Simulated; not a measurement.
# K2Cl6RhNa, HSE06: a self-consistent calculation at fixed positions

Program: an electronic-structure code (development build), plane waves with its own PAW datasets. The cell is a known structure type with other elements put in, at an estimated volume. It was generated, and needn't be a real material.

## Input

Lengths are in Å, energies in eV and positions fractional. Keys for the starting density, mixing and convergence are left out.

```yaml
crystal:
  lattice:
    - [0.0, 4.844304, 4.844304]
    - [4.844304, 0.0, 4.844304]
    - [4.844304, 4.844304, 0.0]
  atoms:
    - { symbol: K, position: [0.25, 0.25, 0.25] }
    - { symbol: K, position: [0.75, 0.75, 0.75] }
    - { symbol: Cl, position: [0.762, 0.238, 0.238] }
    - { symbol: Cl, position: [0.238, 0.762, 0.238] }
    - { symbol: Cl, position: [0.238, 0.762, 0.762] }
    - { symbol: Cl, position: [0.762, 0.238, 0.762] }
    - { symbol: Cl, position: [0.238, 0.238, 0.762] }
    - { symbol: Cl, position: [0.762, 0.762, 0.238] }
    - { symbol: Rh, position: [0.0, 0.0, 0.0] }
    - { symbol: Na, position: [0.5, 0.5, 0.5] }
kpoints:
  mp_grid: { grid: [2, 2, 2], shift: [0, 0, 0] }
magnetization:
  spin_polarized: false
scf:
  occupations: { method: gaussian, width: 0.1512 }
hamiltonian:
  pseudopotentials: { kind: paw }
  xc: hse06
basis:
  ecutwfc: 420
```

## Result

The hybrid ran on the mesh above. Its free energy and density were then corrected to a 3×3×3 mesh, by adding the change that a PBE run showed between the two meshes.

- Free energy: -17464.2080 eV per cell, -1746.4208 eV per atom (its zero depends on the PAW datasets)
- Valence electrons: 86
- k-points at the start of the run: 3
- Spin: not polarised

Electrons near each atom are the smooth valence density's integral over a sphere (radii in Å: K 1.40, Cl 1.28, Rh 1.40, Na 1.40). The spheres may overlap, only waves up to 11 Å⁻¹ are summed, and the values aren't ionic charges.

| Atom | Electrons |
|---|---|
| K 1 | 7.80 |
| K 2 | 7.80 |
| Cl 3 | 6.32 |
| Cl 4 | 6.32 |
| Cl 5 | 6.32 |
| Cl 6 | 6.32 |
| Cl 7 | 6.32 |
| Cl 8 | 6.32 |
| Rh 9 | 16.51 |
| Na 10 | 8.51 |

Long-wave Fourier components of the smooth valence density, as its integral over the cell times exp(-iG·r), in electrons:

| h k l | d, Å | Re | Im |
|---|---|---|---|
| 0 0 1 | 5.594 | 9.20 | 0.00 |
| 0 1 0 | 5.594 | 9.20 | 0.00 |
| 1 0 0 | 5.594 | 9.20 | 0.00 |
| 1 1 1 | 5.594 | 9.20 | 0.00 |
| 0 1 1 | 4.844 | 18.8 | 0.00 |
| 1 0 1 | 4.844 | 18.8 | 0.00 |
| 1 1 0 | 4.844 | 18.8 | 0.00 |
| 1 2 1 | 3.425 | 21.6 | 0.00 |
| 2 1 1 | 3.425 | 21.6 | 0.00 |
| 0 1 -1 | 3.425 | 21.6 | 0.00 |
| 1 0 -1 | 3.425 | 21.6 | 0.00 |
| 1 1 2 | 3.425 | 21.6 | 0.00 |
| 1 -1 0 | 3.425 | 21.6 | 0.00 |
| 0 1 2 | 2.921 | 3.31 | 0.00 |

This state isn't known to be the ground state.
